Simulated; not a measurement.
# Sn4O4, a composed functional: a self-consistent calculation at fixed positions

Program: an electronic-structure code (development build), plane waves with its own PAW datasets. The cell is a known structure type with other elements put in, at an estimated volume, with no exact symmetry. It was generated, and needn't be a real material.

## Input

Lengths are in Å, energies in eV and positions fractional. Keys for the starting density, mixing and convergence are left out.

```yaml
crystal:
  lattice:
    - [2.42174908, 2.7904294, 0.01516495]
    - [2.45466309, -2.81920043, 0.00626543]
    - [-0.04766127, -0.01730139, -10.86433531]
  atoms:
    - { symbol: Sn, position: [0.019661, 0.016, 0.9803] }
    - { symbol: Sn, position: [0.040263, 0.95791, 0.494129] }
    - { symbol: Sn, position: [0.502146, 0.531558, 0.740535] }
    - { symbol: Sn, position: [0.568288, 0.450853, 0.234158] }
    - { symbol: O, position: [0.434359, 0.965474, 0.643006] }
    - { symbol: O, position: [0.627721, 0.099257, 0.121329] }
    - { symbol: O, position: [0.055623, 0.527549, 0.635303] }
    - { symbol: O, position: [0.911138, 0.445238, 0.123445] }
kpoints:
  mp_grid: { grid: [5, 5, 2], shift: [0.0, 0.5, 0.0] }
magnetization:
  spin_polarized: false
scf:
  occupations: { method: fermi_dirac }
  lower_state_search: "off"
hamiltonian:
  pseudopotentials: { kind: paw }
  xc: { exchange: { rpbe: 0.88, b88: 0.12 }, correlation: lda }
basis:
  ecutwfc: 420
```

## Result

- Free energy: -26661.9669 eV per cell, -3332.7459 eV per atom (its zero depends on the PAW datasets)
- Energy extrapolated to zero smearing: -26661.9256 eV per cell
- Valence electrons: 80
- k-points at the start of the run: 26
- Spin: not polarised

Electrons near each atom are the smooth valence density's integral over a sphere (radii in Å: Sn 1.40, O 0.95). The spheres may overlap, only waves up to 11 Å⁻¹ are summed, and the values aren't ionic charges.

| Atom | Electrons |
|---|---|
| Sn 1 | 12.12 |
| Sn 2 | 12.10 |
| Sn 3 | 12.47 |
| Sn 4 | 13.18 |
| O 5 | 5.76 |
| O 6 | 5.88 |
| O 7 | 5.74 |
| O 8 | 5.92 |

Long-wave Fourier components of the smooth valence density, as its integral over the cell times exp(-iG·r), in electrons:

| h k l | d, Å | Re | Im |
|---|---|---|---|
| 0 0 1 | 10.864 | 1.30 | 2.10 |
| 0 0 2 | 5.432 | -1.77 | -21.7 |
| 0 1 0 | 3.702 | -0.48 | -2.05 |
| 1 0 0 | 3.659 | 1.25 | 2.92 |
| 0 0 3 | 3.621 | 0.45 | -0.19 |
| 0 1 -1 | 3.509 | 8.37 | -9.09 |
| 0 1 1 | 3.499 | -9.12 | -6.83 |
| 1 0 -1 | 3.477 | -10.4 | 8.69 |
| 1 0 1 | 3.458 | 10.6 | 7.42 |
| 0 1 -2 | 3.065 | 34.2 | -3.99 |
| 0 1 2 | 3.053 | 28.8 | 7.41 |
| 1 0 -2 | 3.047 | 28.5 | -9.76 |
| 1 0 2 | 3.022 | 34.9 | -1.63 |
| 1 -1 0 | 2.805 | 10.7 | -7.95 |

This state isn't known to be the ground state.
